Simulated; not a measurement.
# Na2S2Au, r2SCAN with spin-orbit coupling: a self-consistent calculation at fixed positions

Program: an electronic-structure code (development build), plane waves with its own PAW datasets. The cell is a known structure type with other elements put in, then strained and with its atoms displaced. It was generated, and needn't be a real material.

## Input

Lengths are in Å, energies in eV and positions fractional. Keys for the starting density, mixing and convergence are left out.

```yaml
crystal:
  lattice:
    - [0.030645, 3.488588, -0.083875]
    - [5.066575, 0.045049, 0.012384]
    - [2.535661, 1.895737, -5.31434]
  atoms:
    - { symbol: Na, position: [0.300544, 0.306833, 0.366547] }
    - { symbol: Na, position: [0.688519, 0.692599, 0.625438] }
    - { symbol: S, position: [0.372668, 0.86341, 0.278375] }
    - { symbol: S, position: [0.674678, 0.151252, 0.706545] }
    - { symbol: Au, position: [0.959446, 0.991638, 0.036416] }
kpoints:
  mp_grid: { grid: [6, 4, 4], shift: [0.5, 0.0, 0.5] }
magnetization:
  noncollinear: true
  spin_orbit: true
scf:
  occupations: { method: fermi_dirac }
hamiltonian:
  pseudopotentials: { kind: paw_fr }
  xc: r2scan
basis:
  ecutwfc: 500
```

## Result

- Free energy: -17927.9840 eV per cell, -3585.5968 eV per atom (its zero depends on the PAW datasets)
- Energy extrapolated to zero smearing: -17927.9511 eV per cell
- Valence electrons: 49
- k-points at the start of the run: 48
- Spin: spinor wavefunctions, with every site's spin moment under 0.01 μB

Electrons near each atom are the smooth valence density's integral over a sphere (radii in Å: Na 1.40, S 1.32, Au 1.40). The spheres may overlap, only waves up to 11 Å⁻¹ are summed, and the values aren't ionic charges.

| Atom | Electrons |
|---|---|
| Na 1 | 8.60 |
| Na 2 | 8.54 |
| S 3 | 6.10 |
| S 4 | 5.55 |
| Au 5 | 18.41 |

Long-wave Fourier components of the smooth valence density, as its integral over the cell times exp(-iG·r), in electrons:

| h k l | d, Å | Re | Im |
|---|---|---|---|
| 0 0 1 | 5.274 | 2.48 | -3.97 |
| 0 1 0 | 4.577 | 15.2 | 0.50 |
| 0 1 1 | 4.557 | 13.7 | -2.80 |
| 1 0 1 | 3.358 | 2.35 | 0.39 |
| 1 0 0 | 3.262 | 3.84 | 3.54 |
| 0 1 -1 | 2.896 | 18.4 | 3.30 |
| 1 1 1 | 2.896 | 19.3 | 2.44 |
| 0 1 2 | 2.881 | 18.4 | -4.02 |
| 1 -1 0 | 2.848 | 19.1 | 3.18 |
| 0 0 2 | 2.637 | 4.86 | -5.00 |
| 1 1 2 | 2.579 | 3.11 | -2.25 |
| 1 -1 1 | 2.552 | 2.24 | -0.80 |
| 1 0 2 | 2.538 | 24.9 | -1.22 |
| 0 2 1 | 2.533 | 25.4 | -1.02 |

This state isn't known to be the ground state.
